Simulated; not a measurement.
# Ag2Al2S4In4Zr2, PBE: a self-consistent calculation at fixed positions

Program: an electronic-structure code (development build), plane waves with its own PAW datasets. The cell is a stack of two films. It was generated, and needn't be a real material.

## Input

Lengths are in Å, energies in eV and positions fractional. Keys for the starting density, mixing and convergence are left out.

```yaml
crystal:
  lattice:
    - [6.036111, 0.001172, -0.00306]
    - [3.019163, 5.707731, -0.002366]
    - [-0.005481, -0.001584, 10.793002]
  atoms:
    - { symbol: Ag, position: [0.089136, 0.902356, 0.153989] }
    - { symbol: Ag, position: [0.373872, 0.334136, 0.273141] }
    - { symbol: Al, position: [0.743996, 0.631945, 0.396999] }
    - { symbol: Al, position: [0.755009, 0.508834, 0.009878] }
    - { symbol: S, position: [0.308476, 0.982276, 0.360874] }
    - { symbol: S, position: [0.98815, 0.523253, 0.1937] }
    - { symbol: S, position: [0.605136, 0.292309, 0.077869] }
    - { symbol: S, position: [0.684389, 0.322204, 0.458995] }
    - { symbol: In, position: [0.023398, 0.023888, 0.581337] }
    - { symbol: In, position: [0.056744, 0.569671, 0.557508] }
    - { symbol: In, position: [0.499963, 0.093721, 0.564618] }
    - { symbol: In, position: [0.252767, 0.16426, 0.796709] }
    - { symbol: Zr, position: [0.537294, 0.564044, 0.734078] }
    - { symbol: Zr, position: [0.910255, 0.891655, 0.867245] }
kpoints:
  mp_grid: { grid: [4, 3, 2], shift: [0.0, 0.0, 0.0] }
magnetization:
  spin_polarized: false
scf:
  occupations: { method: gaussian, width: 0.1564 }
  lower_state_search: "off"
hamiltonian:
  pseudopotentials: { kind: paw }
  xc: pbe
basis:
  ecutwfc: 420
```

## Result

- Free energy: -50620.5939 eV per cell, -3615.7567 eV per atom (its zero depends on the PAW datasets)
- Energy extrapolated to zero smearing: -50620.5402 eV per cell
- Valence electrons: 144
- k-points at the start of the run: 14
- Spin: not polarised

Electrons near each atom are the smooth valence density's integral over a sphere (radii in Å: Ag 1.40, Al 1.40, S 1.32, In 1.40, Zr 1.40). The spheres may overlap, only waves up to 11 Å⁻¹ are summed, and the values aren't ionic charges.

| Atom | Electrons |
|---|---|
| Ag 1 | 17.81 |
| Ag 2 | 18.17 |
| Al 3 | 2.10 |
| Al 4 | 2.09 |
| S 5 | 5.23 |
| S 6 | 5.40 |
| S 7 | 5.35 |
| S 8 | 5.46 |
| In 9 | 11.51 |
| In 10 | 11.54 |
| In 11 | 11.51 |
| In 12 | 11.35 |
| Zr 13 | 9.67 |
| Zr 14 | 9.64 |

Long-wave Fourier components of the smooth valence density, as its integral over the cell times exp(-iG·r), in electrons:

| h k l | d, Å | Re | Im |
|---|---|---|---|
| 0 0 1 | 10.793 | -17.5 | -2.16 |
| 0 1 0 | 5.707 | 12.9 | -13.8 |
| 0 0 2 | 5.396 | -15.3 | -20.0 |
| 1 1 0 | 5.337 | 8.23 | 20.6 |
| 1 0 0 | 5.335 | 8.34 | -22.9 |
| 0 1 -1 | 5.046 | 8.50 | 2.78 |
| 0 1 1 | 5.045 | -1.84 | 16.6 |
| 1 1 -1 | 4.786 | -0.93 | 4.82 |
| 1 0 -1 | 4.784 | 19.2 | 2.70 |
| 1 1 1 | 4.782 | 27.1 | -8.71 |
| 1 0 1 | 4.781 | -3.73 | 3.28 |
| 0 1 -2 | 3.922 | 0.30 | 11.9 |
| 0 1 2 | 3.921 | 15.0 | 0.01 |
| 1 1 -2 | 3.797 | -2.35 | 16.2 |

This state isn't known to be the ground state.
